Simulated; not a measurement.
# Sr2, PBEsol: a self-consistent calculation at fixed positions

Program: an electronic-structure code (development build), plane waves with its own PAW datasets. The system is an isolated atom, molecule or cluster in a periodic box.

## Input

Lengths are in Å, energies in eV and positions fractional. Keys for the starting density, mixing and convergence are left out.

```yaml
crystal:
  lattice:
    - [8.996656, 0.0, 0.0]
    - [0.0, 15.254288, 0.0]
    - [0.0, 0.0, 13.43432]
  atoms:
    - { symbol: Sr, position: [0.484272, 0.371991, 0.921357] }
    - { symbol: Sr, position: [0.461806, 0.128123, 0.740723] }
kpoints:
  mp_grid: { grid: [1, 1, 1], shift: [0.0, 0.0, 0.0] }
magnetization:
  spin_polarized: false
scf:
  occupations: { method: fermi_dirac }
  lower_state_search: "off"
hamiltonian:
  pseudopotentials: { kind: paw }
  xc: pbesol
basis:
  ecutwfc: 420
```

## Result

- Free energy: -6981.1333 eV per cell, -3490.5666 eV per atom (its zero depends on the PAW datasets)
- Energy extrapolated to zero smearing: -6981.1284 eV per cell
- Valence electrons: 20
- k-points at the start of the run: 1
- Spin: not polarised

Electrons near each atom are the smooth valence density's integral over a sphere (radii in Å: Sr 1.40). The spheres may overlap, only waves up to 11 Å⁻¹ are summed, and the values aren't ionic charges.

| Atom | Electrons |
|---|---|
| Sr 1 | 7.87 |
| Sr 2 | 7.87 |

Long-wave Fourier components of the smooth valence density, as its integral over the cell times exp(-iG·r), in electrons:

| h k l | d, Å | Re | Im |
|---|---|---|---|
| 0 1 0 | 15.254 | 0.00 | -13.7 |
| 0 0 1 | 13.434 | 7.73 | 13.9 |
| 0 1 1 | 10.082 | 3.69 | -2.06 |
| 0 1 -1 | 10.082 | -15.4 | -8.61 |
| 1 0 0 | 8.997 | -17.2 | -2.94 |
| 1 1 0 | 7.749 | -1.90 | 11.1 |
| 1 -1 0 | 7.749 | 2.18 | -12.7 |
| 0 2 0 | 7.627 | -0.68 | 0.00 |
| 1 0 1 | 7.475 | -4.46 | -12.6 |
| 1 0 -1 | 7.475 | -9.18 | 11.4 |
| 0 0 2 | 6.717 | -3.58 | 5.80 |
| 1 1 1 | 6.713 | -2.56 | 0.91 |
| 1 1 -1 | 6.713 | 12.0 | 9.70 |
| 1 -1 1 | 6.713 | 15.0 | -5.29 |

This state isn't known to be the ground state.
